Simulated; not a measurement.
# Rh6CaHg4, r2SCAN: a self-consistent calculation at fixed positions

Program: an electronic-structure code (development build), plane waves with its own PAW datasets. The cell is a known structure type with other elements put in, then strained and with its atoms displaced. It was generated, and needn't be a real material.

## Input

Lengths are in Å, energies in eV and positions fractional. Keys for the starting density, mixing and convergence are left out.

```yaml
crystal:
  lattice:
    - [7.606085, -0.141384, -0.026462]
    - [-3.925484, 6.541772, 0.081473]
    - [-0.013799, 0.04109, 3.929316]
  atoms:
    - { symbol: Rh, position: [0.545764, 0.483465, 0.916145] }
    - { symbol: Rh, position: [0.930464, 0.471707, 0.972499] }
    - { symbol: Rh, position: [0.520956, 0.052645, 0.008207] }
    - { symbol: Ca, position: [0.968512, 0.003913, 0.085546] }
    - { symbol: Hg, position: [0.7719, 0.198588, 0.516899] }
    - { symbol: Hg, position: [0.388546, 0.21127, 0.465858] }
    - { symbol: Hg, position: [0.823081, 0.611716, 0.391737] }
    - { symbol: Hg, position: [0.37009, 0.699124, 0.009408] }
    - { symbol: Rh, position: [0.23658, 0.792559, 0.592887] }
    - { symbol: Rh, position: [0.581287, 0.790546, 0.525512] }
    - { symbol: Rh, position: [0.202495, 0.334033, 0.528493] }
kpoints:
  mp_grid: { grid: [3, 3, 5], shift: [0.0, 0.0, 0.5] }
magnetization:
  spin_polarized: false
scf:
  occupations: { method: fermi_dirac }
  lower_state_search: "off"
hamiltonian:
  pseudopotentials: { kind: paw }
  xc: r2scan
basis:
  ecutwfc: 500
```

## Result

- Free energy: -95614.7440 eV per cell, -8692.2495 eV per atom (its zero depends on the PAW datasets)
- Energy extrapolated to zero smearing: -95614.5372 eV per cell
- Valence electrons: 192
- k-points at the start of the run: 23
- Spin: not polarised

Electrons near each atom are the smooth valence density's integral over a sphere (radii in Å: Rh 1.40, Ca 1.40, Hg 1.40). The spheres may overlap, only waves up to 11 Å⁻¹ are summed, and the values aren't ionic charges.

| Atom | Electrons |
|---|---|
| Rh 1 | 16.37 |
| Rh 2 | 16.38 |
| Rh 3 | 16.60 |
| Ca 4 | 8.48 |
| Hg 5 | 18.98 |
| Hg 6 | 19.37 |
| Hg 7 | 18.99 |
| Hg 8 | 19.53 |
| Rh 9 | 16.55 |
| Rh 10 | 16.57 |
| Rh 11 | 16.73 |

Long-wave Fourier components of the smooth valence density, as its integral over the cell times exp(-iG·r), in electrons:

| h k l | d, Å | Re | Im |
|---|---|---|---|
| 1 -1 0 | 6.663 | -19.9 | 0.17 |
| 0 1 0 | 6.467 | -16.4 | 1.06 |
| 1 0 0 | 6.449 | -30.7 | 1.29 |
| 0 0 1 | 3.929 | -19.8 | 4.07 |
| 1 -2 0 | 3.812 | -3.60 | 19.3 |
| 2 -1 0 | 3.801 | 3.24 | -12.9 |
| 1 1 0 | 3.691 | -8.93 | -11.9 |
| 1 -1 -1 | 3.409 | -3.97 | 11.3 |
| 0 1 1 | 3.389 | -9.27 | 10.4 |
| 1 0 1 | 3.362 | 3.94 | -6.38 |
| 1 -1 1 | 3.360 | -21.2 | -3.58 |
| 1 0 -1 | 3.348 | -15.0 | 8.80 |
| 2 -2 0 | 3.332 | 13.0 | -9.57 |
| 0 1 -1 | 3.327 | -7.84 | 17.9 |

This state isn't known to be the ground state.
